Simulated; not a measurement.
# Ti2As2Er2, PBE: a self-consistent calculation at fixed positions

Program: an electronic-structure code (development build), plane waves with its own PAW datasets. The cell is a known structure type with other elements put in, at an estimated volume. It was generated, and needn't be a real material.

## Input

Lengths are in Å, energies in eV and positions fractional. Keys for the starting density, mixing and convergence are left out.

```yaml
crystal:
  lattice:
    - [4.13104444, 0.0, 0.0]
    - [0.0, 4.13104444, 0.0]
    - [0.0, 0.0, 7.76924269]
  atoms:
    - { symbol: Ti, position: [0.75, 0.25, 0.0], spin: 1.0 }
    - { symbol: Ti, position: [0.25, 0.75, 0.0], spin: 1.0 }
    - { symbol: As, position: [0.25, 0.25, 0.2491], spin: 0.0 }
    - { symbol: As, position: [0.75, 0.75, 0.7509], spin: 0.0 }
    - { symbol: Er, position: [0.25, 0.25, 0.6569], spin: 3.0 }
    - { symbol: Er, position: [0.75, 0.75, 0.3431], spin: 3.0 }
kpoints:
  mp_grid: { grid: [4, 4, 3], shift: [0.0, 0.0, 0.5] }
magnetization:
  spin_polarized: true
scf:
  occupations: { method: fermi_dirac, width: 0.0335 }
hamiltonian:
  pseudopotentials: { kind: paw }
  xc: pbe
basis:
  ecutwfc: 420
```

## Result

- Free energy: -38891.4933 eV per cell, -6481.9155 eV per atom (its zero depends on the PAW datasets)
- Energy extrapolated to zero smearing: -38891.4571 eV per cell
- Valence electrons: 98
- k-points at the start of the run: 26 (the crystal's symmetry wasn't imposed)
- Spin: collinear
- Total spin moment of the cell: about 5.2 μB

Electrons near each atom are the smooth valence density's integral over a sphere (radii in Å: Ti 1.40, As 1.40, Er 1.40). The spheres may overlap, only waves up to 11 Å⁻¹ are summed, and the values aren't ionic charges. The spin moments are the program's own, from other spheres that don't overlap.

| Atom | Electrons | Spin moment, μB |
|---|---|---|
| Ti 1 | 10.78 | -0.04 |
| Ti 2 | 10.78 | -0.04 |
| As 3 | 14.20 | -0.01 |
| As 4 | 14.20 | -0.01 |
| Er 5 | 19.93 | 2.56 |
| Er 6 | 19.93 | 2.56 |

Long-wave Fourier components of the smooth valence density, as its integral over the cell times exp(-iG·r), in electrons:

| h k l | d, Å | Re | Im |
|---|---|---|---|
| 0 0 1 | 7.769 | -0.26 | 0.00 |
| 0 0 2 | 3.885 | -18.9 | 0.00 |
| 0 1 1 | 3.647 | 4.45 | 0.00 |
| 0 1 -1 | 3.647 | -4.45 | 0.00 |
| 1 0 1 | 3.647 | 4.44 | 0.00 |
| 1 0 -1 | 3.647 | -4.46 | 0.00 |
| 1 1 0 | 2.921 | -34.2 | 0.00 |
| 1 -1 0 | 2.921 | 34.2 | 0.00 |
| 0 1 2 | 2.830 | -25.7 | 0.00 |
| 0 1 -2 | 2.830 | 25.7 | 0.00 |
| 1 0 2 | 2.830 | -25.7 | 0.00 |
| 1 0 -2 | 2.830 | 25.7 | 0.00 |
| 1 1 1 | 2.734 | 28.3 | 0.00 |
| 1 1 -1 | 2.734 | 28.2 | 0.00 |

This state isn't known to be the ground state. An open f shell has many self-consistent states, and a run often ends in a higher one.
